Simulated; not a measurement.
# Sn2Cs2Sr, r2SCAN: a self-consistent calculation at fixed positions

Program: an electronic-structure code (development build), plane waves with its own PAW datasets. The cell is a known structure type with other elements put in, at an estimated volume. It was generated, and needn't be a real material.

## Input

Lengths are in Å, energies in eV and positions fractional. Keys for the starting density, mixing and convergence are left out.

```yaml
crystal:
  lattice:
    - [0.0, 5.222556, 0.0]
    - [5.222556, 0.0, 0.0]
    - [2.611278, 2.611278, -6.366824]
  atoms:
    - { symbol: Sn, position: [0.386, 0.386, 0.228] }
    - { symbol: Sn, position: [0.614, 0.614, 0.772] }
    - { symbol: Cs, position: [0.75, 0.25, 0.5] }
    - { symbol: Cs, position: [0.25, 0.75, 0.5] }
    - { symbol: Sr, position: [0.0, 0.0, 0.0] }
kpoints:
  mp_grid: { grid: [4, 4, 3], shift: [0.5, 0.5, 0.0] }
magnetization:
  spin_polarized: false
scf:
  occupations: { method: fermi_dirac }
  lower_state_search: "off"
hamiltonian:
  pseudopotentials: { kind: paw }
  xc: r2scan
basis:
  ecutwfc: 500
```

## Result

- Free energy: -27001.3395 eV per cell, -5400.2679 eV per atom (its zero depends on the PAW datasets)
- Energy extrapolated to zero smearing: -27001.2701 eV per cell
- Valence electrons: 56
- k-points at the start of the run: 16
- Spin: not polarised

Electrons near each atom are the smooth valence density's integral over a sphere (radii in Å: Sn 1.40, Cs 1.40, Sr 1.40). The spheres may overlap, only waves up to 11 Å⁻¹ are summed, and the values aren't ionic charges.

| Atom | Electrons |
|---|---|
| Sn 1 | 12.37 |
| Sn 2 | 12.37 |
| Cs 3 | 6.82 |
| Cs 4 | 6.82 |
| Sr 5 | 7.94 |

Long-wave Fourier components of the smooth valence density, as its integral over the cell times exp(-iG·r), in electrons:

| h k l | d, Å | Re | Im |
|---|---|---|---|
| 0 0 1 | 6.367 | -2.23 | 0.00 |
| 0 1 0 | 4.832 | -10.0 | 0.00 |
| 0 1 1 | 4.832 | -10.0 | 0.00 |
| 1 0 0 | 4.832 | -10.0 | 0.00 |
| 1 0 1 | 4.832 | -10.0 | 0.00 |
| 1 1 1 | 3.693 | 16.3 | 0.00 |
| 1 -1 0 | 3.693 | 16.3 | 0.00 |
| 0 1 2 | 3.294 | 14.9 | 0.00 |
| 0 1 -1 | 3.294 | 14.9 | 0.00 |
| 1 0 2 | 3.294 | 14.9 | 0.00 |
| 1 0 -1 | 3.294 | 14.9 | 0.00 |
| 1 1 0 | 3.194 | 13.8 | 0.00 |
| 1 1 2 | 3.194 | 13.8 | 0.00 |
| 1 -1 1 | 3.194 | 13.8 | 0.00 |

This state isn't known to be the ground state.
